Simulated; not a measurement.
# Ga2H2Sr, BLYP: a self-consistent calculation at fixed positions

Program: an electronic-structure code (development build), plane waves with its own PAW datasets. The cell matches entry 4123997 of the Crystallography Open Database, at 0.979 times its volume per atom.

## Input

Lengths are in Å, energies in eV and positions fractional. Keys for the starting density, mixing and convergence are left out.

```yaml
crystal:
  lattice:
    - [2.181042, 3.777673, 0.0]
    - [-2.181042, 3.777673, 0.0]
    - [0.0, 0.0, 4.665719]
  atoms:
    - { symbol: Ga, position: [0.3333, 0.3334, 0.4656] }
    - { symbol: Ga, position: [0.6667, 0.6666, 0.5344] }
    - { symbol: H, position: [0.3333, 0.3334, 0.1067] }
    - { symbol: H, position: [0.6667, 0.6666, 0.8933] }
    - { symbol: Sr, position: [0.0, 0.0, 0.0] }
kpoints:
  mp_grid: { grid: [5, 5, 4], shift: [0.0, 0.0, 0.5] }
magnetization:
  spin_polarized: false
scf:
  occupations: { method: fermi_dirac }
  lower_state_search: "off"
hamiltonian:
  pseudopotentials: { kind: paw }
  xc: blyp
basis:
  ecutwfc: 420
```

## Result

- Free energy: -11176.0287 eV per cell, -2235.2057 eV per atom (its zero depends on the PAW datasets)
- Energy extrapolated to zero smearing: -11176.0212 eV per cell
- Valence electrons: 38
- k-points at the start of the run: 30
- Spin: not polarised

Electrons near each atom are the smooth valence density's integral over a sphere (radii in Å: Ga 1.40, H 0.66, Sr 1.40). The spheres may overlap, only waves up to 11 Å⁻¹ are summed, and the values aren't ionic charges.

| Atom | Electrons |
|---|---|
| Ga 1 | 12.33 |
| Ga 2 | 12.33 |
| H 3 | 0.70 |
| H 4 | 0.70 |
| Sr 5 | 8.05 |

Long-wave Fourier components of the smooth valence density, as its integral over the cell times exp(-iG·r), in electrons:

| h k l | d, Å | Re | Im |
|---|---|---|---|
| 0 0 1 | 4.666 | -13.3 | 0.00 |
| 0 1 0 | 3.778 | -5.22 | 0.00 |
| 1 0 0 | 3.778 | -5.21 | 0.00 |
| 1 1 0 | 3.778 | -5.21 | 0.00 |
| 0 1 1 | 2.936 | 8.62 | 0.00 |
| 0 1 -1 | 2.936 | 16.9 | 0.00 |
| 1 0 1 | 2.936 | 8.61 | 0.00 |
| 1 0 -1 | 2.936 | 16.8 | 0.00 |
| 1 1 1 | 2.936 | 16.8 | 0.00 |
| 1 1 -1 | 2.936 | 8.61 | 0.00 |
| 0 0 2 | 2.333 | 17.7 | 0.00 |
| 1 -1 0 | 2.181 | 18.6 | 0.00 |
| 1 2 0 | 2.181 | 18.6 | 0.00 |
| 2 1 0 | 2.181 | 18.6 | 0.00 |

This state isn't known to be the ground state.
